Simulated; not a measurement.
# O2Rh2, a composed functional: a self-consistent calculation at fixed positions

Program: an electronic-structure code (development build), plane waves with its own PAW datasets. The cell is a known structure type with other elements put in, then strained and with its atoms displaced. It was generated, and needn't be a real material.

## Input

Lengths are in Å, energies in eV and positions fractional. Keys for the starting density, mixing and convergence are left out.

```yaml
crystal:
  lattice:
    - [2.976149, 0.004527, 0.00156]
    - [0.004527, 2.965187, -0.002034]
    - [0.002743, -0.003577, 5.222008]
  atoms:
    - { symbol: O, position: [0.997271, 0.010754, 0.253156] }
    - { symbol: O, position: [0.992362, 0.005237, 0.749488] }
    - { symbol: Rh, position: [0.495941, 0.003655, 0.014046] }
    - { symbol: Rh, position: [0.017552, 0.50004, 0.504097] }
kpoints:
  mp_grid: { grid: [4, 4, 2], shift: [0, 0, 0] }
magnetization:
  spin_polarized: false
scf:
  occupations: { method: fermi_dirac, width: 0.0182 }
hamiltonian:
  pseudopotentials: { kind: paw }
  xc:
    exchange: pbe
    correlation: pbe
    exx: { coeff: 0.161, omega: 0.152 }
basis:
  ecutwfc: 420
```

## Result

The hybrid ran on the mesh above. Its free energy and density were then corrected to a 6×6×4 mesh, by adding the change that a PBE run showed between the two meshes.

- Free energy: -13939.5346 eV per cell, -3484.8837 eV per atom (its zero depends on the PAW datasets)
- Valence electrons: 46
- k-points at the start of the run: 20
- Spin: not polarised

Electrons near each atom are the smooth valence density's integral over a sphere (radii in Å: O 0.95, Rh 1.40). The spheres may overlap, only waves up to 11 Å⁻¹ are summed, and the values aren't ionic charges.

| Atom | Electrons |
|---|---|
| O 1 | 5.85 |
| O 2 | 5.81 |
| Rh 3 | 16.66 |
| Rh 4 | 16.72 |

Long-wave Fourier components of the smooth valence density, as its integral over the cell times exp(-iG·r), in electrons:

| h k l | d, Å | Re | Im |
|---|---|---|---|
| 0 0 1 | 5.222 | -0.17 | -0.88 |
| 1 0 0 | 2.976 | 8.55 | -1.14 |
| 0 1 0 | 2.965 | 8.58 | -0.68 |
| 0 0 2 | 2.611 | 10.7 | -2.01 |
| 1 0 1 | 2.587 | -18.7 | 1.83 |
| 1 0 -1 | 2.584 | -18.4 | -0.28 |
| 0 1 -1 | 2.580 | 18.5 | 0.82 |
| 0 1 1 | 2.577 | 18.2 | -1.24 |
| 1 1 0 | 2.104 | -8.01 | 0.66 |
| 1 -1 0 | 2.097 | -7.97 | 0.97 |
| 1 0 2 | 1.964 | -5.88 | -0.15 |
| 1 0 -2 | 1.962 | -5.74 | -1.99 |
| 0 1 -2 | 1.961 | -5.93 | 0.87 |
| 0 1 2 | 1.958 | -5.95 | -0.58 |

This state isn't known to be the ground state.
